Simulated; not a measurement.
# O6Ba2B2K, PBE: a self-consistent calculation at fixed positions

Program: an electronic-structure code (development build), plane waves with its own PAW datasets. The cell is a known structure type with other elements put in, then strained and with its atoms displaced. It was generated, and needn't be a real material.

## Input

Lengths are in Å, energies in eV and positions fractional. Keys for the starting density, mixing and convergence are left out.

```yaml
crystal:
  lattice:
    - [0.105428, 5.619379, -0.048715]
    - [5.03417, -2.716179, 0.029335]
    - [-1.60335, 2.831207, -5.934513]
  atoms:
    - { symbol: O, position: [0.271298, 0.383542, 0.836146] }
    - { symbol: O, position: [0.703574, 0.610061, 0.19616] }
    - { symbol: Ba, position: [0.222412, 0.725644, 0.298615] }
    - { symbol: Ba, position: [0.787489, 0.258004, 0.682294] }
    - { symbol: O, position: [0.308915, 0.765266, 0.725977] }
    - { symbol: O, position: [0.227752, 0.217268, 0.291864] }
    - { symbol: O, position: [0.695909, 0.228926, 0.248157] }
    - { symbol: O, position: [0.725102, 0.746755, 0.734158] }
    - { symbol: B, position: [0.437123, 0.631672, 0.743643] }
    - { symbol: B, position: [0.553044, 0.368896, 0.26059] }
    - { symbol: K, position: [0.027732, 0.01256, 0.995183] }
kpoints:
  mp_grid: { grid: [4, 4, 3], shift: [0.5, 0.5, 0.5] }
magnetization:
  spin_polarized: false
scf:
  occupations: { method: fermi_dirac }
  lower_state_search: "off"
hamiltonian:
  pseudopotentials: { kind: paw }
  xc: pbe
basis:
  ecutwfc: 420
```

## Result

- Free energy: -17163.4670 eV per cell, -1560.3152 eV per atom (its zero depends on the PAW datasets)
- Energy extrapolated to zero smearing: -17163.3560 eV per cell
- Valence electrons: 71
- k-points at the start of the run: 24
- Spin: not polarised

Electrons near each atom are the smooth valence density's integral over a sphere (radii in Å: O 0.95, Ba 1.40, B 1.15, K 1.40). The spheres may overlap, only waves up to 11 Å⁻¹ are summed, and the values aren't ionic charges.

| Atom | Electrons |
|---|---|
| O 1 | 5.67 |
| O 2 | 5.76 |
| Ba 3 | 7.33 |
| Ba 4 | 7.32 |
| O 5 | 5.85 |
| O 6 | 5.66 |
| O 7 | 5.83 |
| O 8 | 5.74 |
| B 9 | 4.92 |
| B 10 | 4.89 |
| K 11 | 8.14 |

Long-wave Fourier components of the smooth valence density, as its integral over the cell times exp(-iG·r), in electrons:

| h k l | d, Å | Re | Im |
|---|---|---|---|
| 0 0 1 | 5.908 | 4.18 | -0.48 |
| 0 1 0 | 4.894 | -3.12 | -0.63 |
| 1 0 0 | 4.785 | -0.50 | -1.55 |
| 1 -1 1 | 4.685 | -0.76 | -0.45 |
| 0 1 -1 | 4.400 | 10.2 | -0.45 |
| 1 0 1 | 4.385 | 5.15 | -1.45 |
| 1 -1 0 | 4.226 | 5.71 | 1.57 |
| 0 1 1 | 3.349 | -5.08 | -0.81 |
| 1 -1 2 | 3.289 | 3.10 | 3.75 |
| 1 0 -1 | 3.285 | 2.66 | -0.42 |
| 0 0 2 | 2.954 | -25.0 | 0.84 |
| 1 1 0 | 2.951 | 8.29 | -3.82 |
| 1 0 2 | 2.916 | 23.2 | -1.00 |
| 0 1 -2 | 2.901 | 4.82 | -1.80 |

This state isn't known to be the ground state.
